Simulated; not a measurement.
# CaF6Ti, B3LYP: a self-consistent calculation at fixed positions

Program: an electronic-structure code (development build), plane waves with its own PAW datasets. The cell is strained, with displaced atoms. It was generated, and needn't be a real material.

## Input

Lengths are in Å, energies in eV and positions fractional. Keys for the starting density, mixing and convergence are left out.

```yaml
crystal:
  lattice:
    - [2.982192, 1.656232, 4.848248]
    - [-2.949305, 1.677798, 4.820484]
    - [-2.947071, -5.08305, 0.01892]
  atoms:
    - { symbol: Ca, position: [0.992237, 0.512199, 0.511051] }
    - { symbol: F, position: [0.459634, 0.734548, 0.219757] }
    - { symbol: F, position: [0.960871, 0.233937, 0.736923] }
    - { symbol: F, position: [0.946378, 0.248129, 0.231317] }
    - { symbol: F, position: [0.516216, 0.285511, 0.762425] }
    - { symbol: F, position: [0.040883, 0.76965, 0.766102] }
    - { symbol: F, position: [0.030081, 0.775857, 0.282601] }
    - { symbol: Ti, position: [0.007711, 0.994759, 0.003055] }
kpoints:
  mp_grid: { grid: [3, 2, 2], shift: [0, 0, 0] }
magnetization:
  spin_polarized: false
scf:
  occupations: { method: fermi_dirac }
hamiltonian:
  pseudopotentials: { kind: paw }
  xc: b3lyp
basis:
  ecutwfc: 420
```

## Result

The hybrid ran on the mesh above. Its free energy and density were then corrected to a 4×4×4 mesh, by adding the change that a BLYP run showed between the two meshes.

- Free energy: -9205.6835 eV per cell, -1150.7104 eV per atom (its zero depends on the PAW datasets)
- Valence electrons: 64
- k-points at the start of the run: 8
- Spin: not polarised

Electrons near each atom are the smooth valence density's integral over a sphere (radii in Å: Ca 1.40, F 0.96, Ti 1.40). The spheres may overlap, only waves up to 11 Å⁻¹ are summed, and the values aren't ionic charges.

| Atom | Electrons |
|---|---|
| Ca 1 | 8.58 |
| F 2 | 6.73 |
| F 3 | 6.74 |
| F 4 | 6.71 |
| F 5 | 6.71 |
| F 6 | 6.74 |
| F 7 | 6.73 |
| Ti 8 | 11.23 |

Long-wave Fourier components of the smooth valence density, as its integral over the cell times exp(-iG·r), in electrons:

| h k l | d, Å | Re | Im |
|---|---|---|---|
| 1 1 0 | 4.845 | 15.1 | 0.07 |
| 0 0 1 | 4.826 | 2.89 | 0.56 |
| 0 1 0 | 4.825 | 2.10 | 0.82 |
| 1 0 -1 | 4.823 | 0.70 | -1.01 |
| 1 0 0 | 4.226 | 27.4 | -0.19 |
| 0 1 1 | 4.177 | 27.0 | -1.51 |
| 1 1 -1 | 4.146 | 27.5 | -1.25 |
| 1 1 1 | 2.976 | 2.59 | -2.01 |
| 1 -1 -1 | 2.966 | 1.43 | 0.09 |
| 2 1 -1 | 2.963 | 1.66 | -0.87 |
| 0 1 -1 | 2.956 | 1.48 | 0.59 |
| 1 2 0 | 2.947 | 2.40 | 0.09 |
| 1 0 -2 | 2.938 | 1.43 | -1.33 |
| 2 1 0 | 2.546 | 7.74 | -0.68 |

This state isn't known to be the ground state.
